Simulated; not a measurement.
# In4Sb2Bi2, PBE: a self-consistent calculation at fixed positions

Program: an electronic-structure code (development build), plane waves with its own PAW datasets. The cell is a known structure type with other elements put in, at an estimated volume. It was generated, and needn't be a real material.

## Input

Lengths are in Å, energies in eV and positions fractional. Keys for the starting density, mixing and convergence are left out.

```yaml
crystal:
  lattice:
    - [3.873216, 4.686639, 0.0]
    - [3.873216, -4.686639, 0.0]
    - [-1.886981, 0.0, -5.719104]
  atoms:
    - { symbol: In, position: [0.961, 0.961, 0.462] }
    - { symbol: In, position: [0.551, 0.551, 0.472] }
    - { symbol: In, position: [0.173, 0.661, 0.124] }
    - { symbol: In, position: [0.661, 0.173, 0.124] }
    - { symbol: Sb, position: [0.12, 0.12, 0.0] }
    - { symbol: Sb, position: [0.641, 0.641, 0.022] }
    - { symbol: Bi, position: [0.505, 0.057, 0.58] }
    - { symbol: Bi, position: [0.057, 0.505, 0.58] }
kpoints:
  mp_grid: { grid: [3, 3, 3], shift: [0.0, 0.0, 0.0] }
magnetization:
  spin_polarized: false
scf:
  occupations: { method: fermi_dirac }
  lower_state_search: "off"
hamiltonian:
  pseudopotentials: { kind: paw }
  xc: pbe
basis:
  ecutwfc: 420
```

## Result

- Free energy: -60151.7177 eV per cell, -7518.9647 eV per atom (its zero depends on the PAW datasets)
- Energy extrapolated to zero smearing: -60151.6287 eV per cell
- Valence electrons: 112
- k-points at the start of the run: 10
- Spin: not polarised

Electrons near each atom are the smooth valence density's integral over a sphere (radii in Å: In 1.40, Sb 1.40, Bi 1.40). The spheres may overlap, only waves up to 11 Å⁻¹ are summed, and the values aren't ionic charges.

| Atom | Electrons |
|---|---|
| In 1 | 11.50 |
| In 2 | 11.50 |
| In 3 | 11.47 |
| In 4 | 11.47 |
| Sb 5 | 13.01 |
| Sb 6 | 13.08 |
| Bi 7 | 12.83 |
| Bi 8 | 12.83 |

Long-wave Fourier components of the smooth valence density, as its integral over the cell times exp(-iG·r), in electrons:

| h k l | d, Å | Re | Im |
|---|---|---|---|
| 0 1 0 | 5.787 | -0.03 | 2.91 |
| 1 0 0 | 5.787 | -0.03 | 2.91 |
| 0 0 1 | 5.719 | -2.10 | -9.75 |
| 1 -1 0 | 4.687 | 2.33 | 0.00 |
| 0 1 -1 | 4.686 | -2.56 | -2.19 |
| 1 0 -1 | 4.686 | -2.56 | -2.19 |
| 1 1 0 | 3.678 | 4.67 | 0.98 |
| 1 1 -1 | 3.659 | -0.02 | 2.88 |
| 0 1 1 | 3.643 | 4.40 | -1.05 |
| 1 0 1 | 3.643 | 4.40 | -1.05 |
| 1 -1 -1 | 3.625 | 6.44 | 1.34 |
| 1 -1 1 | 3.625 | 6.44 | -1.34 |
| 0 2 0 | 2.893 | 17.0 | -35.9 |
| 2 0 0 | 2.893 | 17.0 | -35.9 |

This state isn't known to be the ground state.
